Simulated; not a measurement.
# Pt3Ge2La4, a composed functional: a self-consistent calculation at fixed positions

Program: an electronic-structure code (development build), plane waves with its own PAW datasets. The cell is a crystal's, with a point defect. It was generated, and needn't be a real material.

## Input

Lengths are in Å, energies in eV and positions fractional. Keys for the starting density, mixing and convergence are left out.

```yaml
crystal:
  lattice:
    - [5.000083, 2.907087, -0.003236]
    - [4.990059, -2.889976, 0.051815]
    - [1.685954, 0.078451, -8.058742]
  atoms:
    - { symbol: Pt, position: [0.246997, 0.00328, 0.99289] }
    - { symbol: Pt, position: [0.010354, 0.751187, 0.496009] }
    - { symbol: Pt, position: [0.725402, 0.995129, 0.98037] }
    - { symbol: Ge, position: [0.141513, 0.860374, 0.733156] }
    - { symbol: Ge, position: [0.864909, 0.148031, 0.264792] }
    - { symbol: La, position: [0.463543, 0.192834, 0.650809] }
    - { symbol: La, position: [0.807261, 0.490606, 0.836244] }
    - { symbol: La, position: [0.484611, 0.796893, 0.34972] }
    - { symbol: La, position: [0.200184, 0.510188, 0.149762] }
kpoints:
  mp_grid: { grid: [4, 4, 3], shift: [0.0, 0.0, 0.0] }
magnetization:
  spin_polarized: false
scf:
  occupations: { method: fermi_dirac }
  lower_state_search: "off"
hamiltonian:
  pseudopotentials: { kind: paw }
  xc: { exchange: rpw86, correlation: lda }
basis:
  ecutwfc: 420
```

## Result

- Free energy: -72297.0299 eV per cell, -8033.0033 eV per atom (its zero depends on the PAW datasets)
- Energy extrapolated to zero smearing: -72296.9011 eV per cell
- Valence electrons: 126
- k-points at the start of the run: 26
- Spin: not polarised

Electrons near each atom are the smooth valence density's integral over a sphere (radii in Å: Pt 1.40, Ge 1.40, La 1.40). The spheres may overlap, only waves up to 11 Å⁻¹ are summed, and the values aren't ionic charges.

| Atom | Electrons |
|---|---|
| Pt 1 | 17.09 |
| Pt 2 | 17.13 |
| Pt 3 | 17.02 |
| Ge 4 | 13.07 |
| Ge 5 | 12.94 |
| La 6 | 8.28 |
| La 7 | 8.28 |
| La 8 | 8.26 |
| La 9 | 8.26 |

Long-wave Fourier components of the smooth valence density, as its integral over the cell times exp(-iG·r), in electrons:

| h k l | d, Å | Re | Im |
|---|---|---|---|
| 0 0 1 | 8.066 | 13.4 | 2.85 |
| 0 1 0 | 4.988 | 35.0 | 14.9 |
| 1 0 0 | 4.986 | 18.9 | -3.96 |
| 1 1 0 | 4.894 | 12.9 | 12.4 |
| 1 1 1 | 4.613 | -5.75 | -16.3 |
| 1 0 1 | 4.485 | -0.75 | 1.04 |
| 0 1 1 | 4.415 | 9.92 | -11.3 |
| 0 1 -1 | 4.089 | 24.1 | -16.5 |
| 1 0 -1 | 4.034 | -15.1 | 2.03 |
| 0 0 2 | 4.033 | 9.64 | 4.53 |
| 1 1 -1 | 3.856 | -4.11 | -10.0 |
| 1 1 2 | 3.472 | -4.73 | 14.5 |
| 1 0 2 | 3.334 | -14.7 | -1.18 |
| 0 1 2 | 3.276 | 8.21 | 15.9 |

This state isn't known to be the ground state.
